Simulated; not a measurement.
# B4F8, a composed functional: a self-consistent calculation at fixed positions

Program: an electronic-structure code (development build), plane waves with its own PAW datasets. The cell is a crystal's, with a point defect. It was generated, and needn't be a real material.

## Input

Lengths are in Å, energies in eV and positions fractional. Keys for the starting density, mixing and convergence are left out.

```yaml
crystal:
  lattice:
    - [5.445014, -0.012457, -0.000461]
    - [-0.014828, 6.490444, -0.006202]
    - [-1.037132, -0.002103, 4.687716]
  atoms:
    - { symbol: B, position: [0.63265, 0.061857, 0.496441] }
    - { symbol: F, position: [0.86706, 0.564908, 0.006953] }
    - { symbol: B, position: [0.372482, 0.942504, 0.510964] }
    - { symbol: B, position: [0.133591, 0.440341, 0.996777] }
    - { symbol: F, position: [0.728586, 0.20475, 0.682586] }
    - { symbol: F, position: [0.764862, 0.701302, 0.821305] }
    - { symbol: F, position: [0.266019, 0.798011, 0.323116] }
    - { symbol: F, position: [0.232574, 0.300212, 0.186793] }
    - { symbol: B, position: [0.743127, 0.036138, 0.28941] }
    - { symbol: F, position: [0.745443, 0.53281, 0.216666] }
    - { symbol: F, position: [0.242434, 0.96145, 0.716883] }
    - { symbol: F, position: [0.246937, 0.46223, 0.783423] }
kpoints:
  mp_grid: { grid: [4, 3, 4], shift: [0.5, 0.5, 0.5] }
magnetization:
  spin_polarized: false
scf:
  occupations: { method: gaussian, width: 0.2974 }
  lower_state_search: "off"
hamiltonian:
  pseudopotentials: { kind: paw }
  xc:
    exchange: { pbe: { weight: 1.0, kappa: 1.2, mu: 0.1674 } }
    correlation: lyp
basis:
  ecutwfc: 420
```

## Result

- Free energy: -7039.7168 eV per cell, -586.6431 eV per atom (its zero depends on the PAW datasets)
- Energy extrapolated to zero smearing: -7039.5610 eV per cell
- Valence electrons: 68
- k-points at the start of the run: 24
- Spin: not polarised

Electrons near each atom are the smooth valence density's integral over a sphere (radii in Å: B 1.15, F 0.96). The spheres may overlap, only waves up to 11 Å⁻¹ are summed, and the values aren't ionic charges.

| Atom | Electrons |
|---|---|
| B 1 | 4.91 |
| F 2 | 7.31 |
| B 3 | 5.06 |
| B 4 | 5.09 |
| F 5 | 6.84 |
| F 6 | 6.95 |
| F 7 | 6.83 |
| F 8 | 6.81 |
| B 9 | 2.84 |
| F 10 | 6.89 |
| F 11 | 6.82 |
| F 12 | 6.82 |

Long-wave Fourier components of the smooth valence density, as its integral over the cell times exp(-iG·r), in electrons:

| h k l | d, Å | Re | Im |
|---|---|---|---|
| 0 1 0 | 6.490 | -7.71 | 2.44 |
| 1 0 0 | 5.316 | 2.33 | -0.94 |
| 0 0 1 | 4.688 | 4.22 | 3.96 |
| 1 -1 0 | 4.123 | -5.68 | -8.27 |
| 1 1 0 | 4.103 | -9.34 | -5.38 |
| 1 0 -1 | 3.967 | 10.4 | 3.82 |
| 0 1 -1 | 3.804 | -17.6 | -2.83 |
| 0 1 1 | 3.797 | -15.9 | 5.86 |
| 1 -1 -1 | 3.388 | 12.4 | -2.26 |
| 1 1 -1 | 3.382 | -8.67 | -2.50 |
| 0 2 0 | 3.245 | 4.69 | -0.56 |
| 1 0 1 | 3.191 | 5.26 | 4.10 |
| 1 -1 1 | 2.868 | 7.67 | -3.80 |
| 1 1 1 | 2.858 | -19.1 | 0.08 |

This state isn't known to be the ground state.
